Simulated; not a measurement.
# C2Y4, revPBE: a self-consistent calculation at fixed positions

Program: an electronic-structure code (development build), plane waves with its own PAW datasets. The cell is strained, with displaced atoms. It was generated, and needn't be a real material.

## Input

Lengths are in Å, energies in eV and positions fractional. Keys for the starting density, mixing and convergence are left out.

```yaml
crystal:
  lattice:
    - [5.549626, 3.124326, -0.123597]
    - [-1.860485, 3.142703, 0.04744]
    - [-0.135966, -2.083145, 6.081105]
  atoms:
    - { symbol: C, position: [0.990953, 0.976495, 0.013494] }
    - { symbol: C, position: [0.486252, 0.501842, 0.978903] }
    - { symbol: "Y", position: [0.152887, 0.390341, 0.759287] }
    - { symbol: "Y", position: [0.633023, 0.891796, 0.783978] }
    - { symbol: "Y", position: [0.376566, 0.117963, 0.238812] }
    - { symbol: "Y", position: [0.878837, 0.579961, 0.220859] }
kpoints:
  mp_grid: { grid: [3, 5, 3], shift: [0.5, 0.0, 0.0] }
magnetization:
  spin_polarized: false
scf:
  occupations: { method: methfessel_paxton, width: 0.1209 }
  lower_state_search: "off"
hamiltonian:
  pseudopotentials: { kind: paw }
  xc: revpbe
basis:
  ecutwfc: 420
```

## Result

- Free energy: -15919.1810 eV per cell, -2653.1968 eV per atom (its zero depends on the PAW datasets)
- Energy extrapolated to zero smearing: -15919.1792 eV per cell
- Valence electrons: 52
- k-points at the start of the run: 23
- Spin: not polarised

Electrons near each atom are the smooth valence density's integral over a sphere (radii in Å: C 1.06, Y 1.40). The spheres may overlap, only waves up to 11 Å⁻¹ are summed, and the values aren't ionic charges.

| Atom | Electrons |
|---|---|
| C 1 | 3.63 |
| C 2 | 3.68 |
| Y 3 | 8.91 |
| Y 4 | 8.95 |
| Y 5 | 8.83 |
| Y 6 | 8.93 |

Long-wave Fourier components of the smooth valence density, as its integral over the cell times exp(-iG·r), in electrons:

| h k l | d, Å | Re | Im |
|---|---|---|---|
| 1 0 0 | 6.229 | -0.77 | -0.89 |
| 0 0 1 | 6.079 | 12.0 | 0.15 |
| 1 0 -1 | 4.889 | -0.82 | 2.83 |
| 1 0 1 | 3.958 | 0.41 | -0.13 |
| 0 1 0 | 3.521 | -0.86 | -0.69 |
| 0 1 -1 | 3.472 | 1.09 | 1.18 |
| 1 -1 0 | 3.170 | 3.35 | 0.31 |
| 2 0 0 | 3.114 | 2.97 | 1.13 |
| 1 1 -1 | 3.091 | 5.97 | 0.52 |
| 2 0 -1 | 3.041 | -15.8 | 3.28 |
| 0 0 2 | 3.040 | -15.2 | 0.42 |
| 1 0 -2 | 2.988 | 0.64 | 3.96 |
| 1 -1 1 | 2.978 | -15.8 | 2.24 |
| 1 1 0 | 2.970 | -15.4 | 1.39 |

This state isn't known to be the ground state.
